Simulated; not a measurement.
# O4PrClBi2, PBE: a self-consistent calculation at fixed positions

Program: an electronic-structure code (development build), plane waves with its own PAW datasets. The cell is disordered. It was generated, and needn't be a real material.

## Input

Lengths are in Å, energies in eV and positions fractional. Keys for the starting density, mixing and convergence are left out.

```yaml
crystal:
  lattice:
    - [5.475023, -0.260532, -0.302589]
    - [0.300337, 5.476978, 0.05081]
    - [0.046838, 1.216351, 4.970777]
  atoms:
    - { symbol: O, position: [0.364902, 0.694761, 0.274416] }
    - { symbol: O, position: [0.681383, 0.008048, 0.98783] }
    - { symbol: O, position: [0.210477, 0.373726, 0.352654] }
    - { symbol: O, position: [0.377559, 0.903047, 0.530766] }
    - { symbol: Pr, position: [0.176101, 0.146599, 0.910298] }
    - { symbol: Cl, position: [0.991043, 0.732047, 0.564587] }
    - { symbol: Bi, position: [0.654953, 0.266929, 0.496519] }
    - { symbol: Bi, position: [0.627057, 0.579017, 0.91254] }
kpoints:
  mp_grid: { grid: [4, 4, 4], shift: [0.0, 0.5, 0.5] }
magnetization:
  spin_polarized: false
scf:
  occupations: { method: fermi_dirac }
  lower_state_search: "off"
hamiltonian:
  pseudopotentials: { kind: paw }
  xc: pbe
basis:
  ecutwfc: 420
```

## Result

- Free energy: -35070.2093 eV per cell, -4383.7762 eV per atom (its zero depends on the PAW datasets)
- Energy extrapolated to zero smearing: -35069.9206 eV per cell
- Valence electrons: 74
- k-points at the start of the run: 32
- Spin: not polarised

Electrons near each atom are the smooth valence density's integral over a sphere (radii in Å: O 0.95, Pr 1.40, Cl 1.28, Bi 1.40). The spheres may overlap, only waves up to 11 Å⁻¹ are summed, and the values aren't ionic charges.

| Atom | Electrons |
|---|---|
| O 1 | 5.32 |
| O 2 | 5.44 |
| O 3 | 5.38 |
| O 4 | 5.40 |
| Pr 5 | 10.21 |
| Cl 6 | 6.16 |
| Bi 7 | 12.66 |
| Bi 8 | 12.69 |

Long-wave Fourier components of the smooth valence density, as the integral over the cell of the density times exp(-iG·r), in electrons:

| h k l | d, Å | Re | Im |
|---|---|---|---|
| 1 0 0 | 5.480 | -13.7 | 1.93 |
| 0 1 0 | 5.315 | -2.22 | -3.89 |
| 0 0 1 | 4.951 | -3.04 | 4.46 |
| 0 1 1 | 4.174 | 1.39 | 6.40 |
| 1 1 0 | 3.856 | 4.59 | -6.38 |
| 1 0 -1 | 3.787 | 6.62 | 2.17 |
| 1 -1 0 | 3.775 | 1.71 | -2.73 |
| 1 0 1 | 3.570 | -7.57 | 5.16 |
| 1 -1 -1 | 3.375 | 9.93 | 1.00 |
| 1 1 1 | 3.269 | 0.26 | -13.5 |
| 0 1 -1 | 3.244 | 1.28 | -0.48 |
| 1 1 -1 | 2.857 | -11.0 | -7.76 |
| 2 0 0 | 2.740 | -9.47 | -14.2 |
| 1 -1 1 | 2.730 | 25.2 | 11.9 |

This state isn't known to be the ground state. Spin polarisation was switched off, and a magnetic state may lie much lower.
